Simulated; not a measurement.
# Ti2Pb2O6, PBE +U: a self-consistent calculation at fixed positions

Program: an electronic-structure code (development build), plane waves with its own PAW datasets. The cell matches entry 1525905 of the Crystallography Open Database, at 0.972 times its volume per atom.

## Input

Lengths are in Å, energies in eV and positions fractional. Keys for the starting density, mixing and convergence are left out.

```yaml
crystal:
  lattice:
    - [7.72638296, 0.0, 0.0]
    - [0.0, 3.86319148, 0.0]
    - [0.0, 0.0, 4.11150724]
  atoms:
    - { symbol: Ti, position: [0.0, 0.0, 0.0337] }
    - { symbol: Ti, position: [0.5, 0.0, 0.0337] }
    - { symbol: Pb, position: [0.25, 0.5, 0.5] }
    - { symbol: Pb, position: [0.75, 0.5, 0.5] }
    - { symbol: O, position: [0.0, 0.0, 0.6088] }
    - { symbol: O, position: [0.5, 0.0, 0.6088] }
    - { symbol: O, position: [0.25, 0.0, 0.1123] }
    - { symbol: O, position: [0.75, 0.0, 0.1123] }
    - { symbol: O, position: [0.0, 0.5, 0.1123] }
    - { symbol: O, position: [0.5, 0.5, 0.1123] }
kpoints:
  mp_grid: { grid: [3, 5, 5], shift: [0.5, 0.0, 0.0] }
magnetization:
  spin_polarized: true
scf:
  occupations: { method: fermi_dirac }
hamiltonian:
  pseudopotentials: { kind: paw }
  xc: pbe
  hubbard:
    projectors: all-electron-ortho-atomic
    sites: [{ species: Ti, l: d, u_eff: 1.88 }]
basis:
  ecutwfc: 420
```

## Result

- Free energy: -32221.4316 eV per cell, -3222.1432 eV per atom (its zero depends on the PAW datasets)
- Energy extrapolated to zero smearing: -32221.4316 eV per cell
- Valence electrons: 88
- k-points at the start of the run: 18
- Spin: collinear, with every site's spin moment under 0.01 μB

Electrons near each atom are the smooth valence density's integral over a sphere (radii in Å: Ti 1.40, Pb 1.40, O 0.95). The spheres may overlap, only waves up to 11 Å⁻¹ are summed, and the values aren't ionic charges.

| Atom | Electrons |
|---|---|
| Ti 1 | 12.18 |
| Ti 2 | 12.18 |
| Pb 3 | 11.86 |
| Pb 4 | 11.86 |
| O 5 | 5.73 |
| O 6 | 5.73 |
| O 7 | 5.74 |
| O 8 | 5.74 |
| O 9 | 5.74 |
| O 10 | 5.74 |

Long-wave Fourier components of the smooth valence density, as its integral over the cell times exp(-iG·r), in electrons:

| h k l | d, Å | Re | Im |
|---|---|---|---|
| 0 0 1 | 4.112 | 5.70 | -10.5 |
| 0 1 0 | 3.863 | 8.63 | 0.00 |
| 2 0 0 | 3.863 | 8.63 | 0.00 |
| 0 1 1 | 2.815 | 20.6 | 2.58 |
| 0 1 -1 | 2.815 | 20.6 | -2.58 |
| 2 0 1 | 2.815 | 20.6 | 2.58 |
| 2 0 -1 | 2.815 | 20.6 | -2.58 |
| 2 1 0 | 2.732 | 18.2 | 0.00 |
| 2 -1 0 | 2.732 | 18.2 | 0.00 |
| 2 1 1 | 2.275 | -16.1 | 11.6 |
| 2 1 -1 | 2.275 | -16.1 | -11.6 |
| 2 -1 1 | 2.275 | -16.1 | 11.6 |
| 2 -1 -1 | 2.275 | -16.1 | -11.6 |
| 0 0 2 | 2.056 | 21.2 | -22.8 |

This state isn't known to be the ground state.
